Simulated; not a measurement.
# CdCl2, a composed functional: a self-consistent calculation at fixed positions

Program: an electronic-structure code (development build), plane waves with its own PAW datasets. The cell is a known structure type with other elements put in, then strained and with its atoms displaced. It was generated, and needn't be a real material.

## Input

Lengths are in Å, energies in eV and positions fractional. Keys for the starting density, mixing and convergence are left out.

```yaml
crystal:
  lattice:
    - [3.971161, 0.001736, 0.001702]
    - [-1.984077, 3.419932, 0.007406]
    - [0.001708, -2.265345, 6.33332]
  atoms:
    - { symbol: Cd, position: [0.993097, 0.987168, 0.003508] }
    - { symbol: Cl, position: [0.246454, 0.494127, 0.750325] }
    - { symbol: Cl, position: [0.772724, 0.513509, 0.258838] }
kpoints:
  mp_grid: { grid: [5, 6, 3], shift: [0.0, 0.0, 0.5] }
magnetization:
  spin_polarized: false
scf:
  occupations: { method: fermi_dirac, width: 0.0145 }
  lower_state_search: "off"
hamiltonian:
  pseudopotentials: { kind: paw }
  xc: { exchange: { rpbe: 0.44, rpw86: 0.56 }, correlation: vwn5 }
basis:
  ecutwfc: 420
```

## Result

- Free energy: -10559.5733 eV per cell, -3519.8578 eV per atom (its zero depends on the PAW datasets)
- Energy extrapolated to zero smearing: -10559.5733 eV per cell
- Valence electrons: 34
- k-points at the start of the run: 46
- Spin: not polarised

Electrons near each atom are the smooth valence density's integral over a sphere (radii in Å: Cd 1.40, Cl 1.28). The spheres may overlap, only waves up to 11 Å⁻¹ are summed, and the values aren't ionic charges.

| Atom | Electrons |
|---|---|
| Cd 1 | 18.43 |
| Cl 2 | 6.18 |
| Cl 3 | 6.17 |

Long-wave Fourier components of the smooth valence density, as its integral over the cell times exp(-iG·r), in electrons:

| h k l | d, Å | Re | Im |
|---|---|---|---|
| 0 0 1 | 6.339 | 17.5 | -0.39 |
| 1 0 0 | 3.383 | 15.0 | 0.58 |
| 1 -1 0 | 3.380 | 14.2 | -0.53 |
| 0 1 -1 | 3.364 | 14.0 | 1.47 |
| 1 0 -1 | 3.228 | 6.26 | 1.17 |
| 1 -1 1 | 3.227 | 6.26 | -0.33 |
| 0 1 0 | 3.224 | 6.23 | 1.32 |
| 0 0 2 | 3.169 | 6.33 | -0.18 |
| 1 0 1 | 2.789 | 19.1 | -0.28 |
| 1 -1 -1 | 2.785 | 19.1 | -0.24 |
| 0 1 -2 | 2.770 | 18.9 | 1.79 |
| 0 1 1 | 2.550 | 12.3 | 0.68 |
| 1 -1 2 | 2.546 | 12.2 | -0.99 |
| 1 0 -2 | 2.546 | 11.6 | 1.05 |

This state isn't known to be the ground state.
